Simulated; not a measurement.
# Ti2S2, a composed functional: a self-consistent calculation at fixed positions

Program: an electronic-structure code (development build), plane waves with its own PAW datasets. The cell is a known structure type with other elements put in, at an estimated volume. It was generated, and needn't be a real material.

## Input

Lengths are in Å, energies in eV and positions fractional. Keys for the starting density, mixing and convergence are left out.

```yaml
crystal:
  lattice:
    - [3.529929, 0.0, 0.0]
    - [-1.764965, 3.057011, 0.0]
    - [0.0, 0.0, 5.383221]
  atoms:
    - { symbol: Ti, position: [0.0, 0.0, 0.0], spin: 1.0 }
    - { symbol: Ti, position: [0.0, 0.0, 0.5], spin: -1.0 }
    - { symbol: S, position: [0.3333, 0.6667, 0.25], spin: 0.0 }
    - { symbol: S, position: [0.6666, 0.3333, 0.75], spin: 0.0 }
kpoints:
  mp_grid: { grid: [6, 6, 4], shift: [0, 0, 0] }
magnetization:
  spin_polarized: true
scf:
  occupations: { method: fermi_dirac, width: 0.025 }
hamiltonian:
  pseudopotentials: { kind: paw }
  xc: { preset: r2scan0, exx: 0.362 }
basis:
  ecutwfc: 500
```

## Result

- Free energy: -6822.0947 eV per cell, -1705.5237 eV per atom (its zero depends on the PAW datasets)
- Energy extrapolated to zero smearing: -6822.0947 eV per cell
- Valence electrons: 36
- k-points at the start of the run: 47
- Spin: collinear
- Total spin moment of the cell: about 0.0 μB

Electrons near each atom are the smooth valence density's integral over a sphere (radii in Å: Ti 1.40, S 1.32). The spheres may overlap, only waves up to 11 Å⁻¹ are summed, and the values aren't ionic charges. The spin moments are the program's own, from other spheres that don't overlap.

| Atom | Electrons | Spin moment, μB |
|---|---|---|
| Ti 1 | 11.33 | 1.26 |
| Ti 2 | 11.33 | -1.26 |
| S 3 | 5.81 | 0.00 |
| S 4 | 5.81 | 0.00 |

Long-wave Fourier components of the smooth valence density, as its integral over the cell times exp(-iG·r), in electrons:

| h k l | d, Å | Re | Im |
|---|---|---|---|
| 0 1 0 | 3.057 | 12.3 | 0.00 |
| 1 0 0 | 3.057 | 12.2 | 0.00 |
| 1 -1 0 | 3.057 | 12.2 | 0.00 |
| 0 0 2 | 2.692 | 8.95 | 0.00 |
| 0 1 1 | 2.658 | 3.59 | 0.00 |
| 0 1 -1 | 2.658 | -3.59 | 0.00 |
| 1 0 1 | 2.658 | -3.74 | 0.00 |
| 1 0 -1 | 2.658 | 3.74 | 0.00 |
| 1 -1 1 | 2.658 | 3.74 | 0.00 |
| 1 -1 -1 | 2.658 | -3.74 | 0.00 |
| 0 1 2 | 2.020 | 10.6 | 0.00 |
| 0 1 -2 | 2.020 | 10.6 | 0.00 |
| 1 0 2 | 2.020 | 10.6 | 0.00 |
| 1 0 -2 | 2.020 | 10.6 | 0.00 |

This state isn't known to be the ground state. A hybrid can settle in a wrong state on a partly filled d or f shell, so these values are doubtful.
